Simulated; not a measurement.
# Ge2Ag2Ba, PBE: a self-consistent calculation at fixed positions

Program: an electronic-structure code (development build), plane waves with its own PAW datasets. The cell matches entry 7209360 of the Crystallography Open Database, at 0.970 times its volume per atom.

## Input

Lengths are in Å, energies in eV and positions fractional. Keys for the starting density, mixing and convergence are left out.

```yaml
crystal:
  lattice:
    - [0.0, 4.534368, 0.0]
    - [4.534368, 0.0, 0.0]
    - [2.267184, 2.267184, -5.291746]
  atoms:
    - { symbol: Ge, position: [0.38, 0.38, 0.24] }
    - { symbol: Ge, position: [0.62, 0.62, 0.76] }
    - { symbol: Ag, position: [0.75, 0.25, 0.5] }
    - { symbol: Ag, position: [0.25, 0.75, 0.5] }
    - { symbol: Ba, position: [0.0, 0.0, 0.0] }
kpoints:
  mp_grid: { grid: [4, 4, 4], shift: [0.0, 0.0, 0.5] }
magnetization:
  spin_polarized: false
scf:
  occupations: { method: cold, width: 0.0814 }
  lower_state_search: "off"
hamiltonian:
  pseudopotentials: { kind: paw }
  xc: pbe
basis:
  ecutwfc: 420
```

## Result

- Free energy: -29722.1640 eV per cell, -5944.4328 eV per atom (its zero depends on the PAW datasets)
- Energy extrapolated to zero smearing: -29722.1649 eV per cell
- Valence electrons: 76
- k-points at the start of the run: 11
- Spin: not polarised

Electrons near each atom are the smooth valence density's integral over a sphere (radii in Å: Ge 1.40, Ag 1.40, Ba 1.40). The spheres may overlap, only waves up to 11 Å⁻¹ are summed, and the values aren't ionic charges.

| Atom | Electrons |
|---|---|
| Ge 1 | 13.02 |
| Ge 2 | 13.02 |
| Ag 3 | 18.17 |
| Ag 4 | 18.17 |
| Ba 5 | 7.39 |

Long-wave Fourier components of the smooth valence density, as its integral over the cell times exp(-iG·r), in electrons:

| h k l | d, Å | Re | Im |
|---|---|---|---|
| 0 0 1 | 5.292 | -24.6 | 0.00 |
| 0 1 0 | 4.168 | -11.0 | 0.00 |
| 0 1 1 | 4.168 | -11.0 | 0.00 |
| 1 0 0 | 4.168 | -11.0 | 0.00 |
| 1 0 1 | 4.168 | -11.0 | 0.00 |
| 1 1 1 | 3.206 | -2.56 | 0.00 |
| 1 -1 0 | 3.206 | -2.56 | 0.00 |
| 0 1 2 | 2.784 | 14.7 | 0.00 |
| 0 1 -1 | 2.784 | 14.7 | 0.00 |
| 1 0 2 | 2.784 | 14.7 | 0.00 |
| 1 0 -1 | 2.784 | 14.7 | 0.00 |
| 1 1 0 | 2.742 | 27.5 | 0.00 |
| 1 1 2 | 2.742 | 27.5 | 0.00 |
| 1 -1 1 | 2.742 | 27.5 | 0.00 |

This state isn't known to be the ground state.
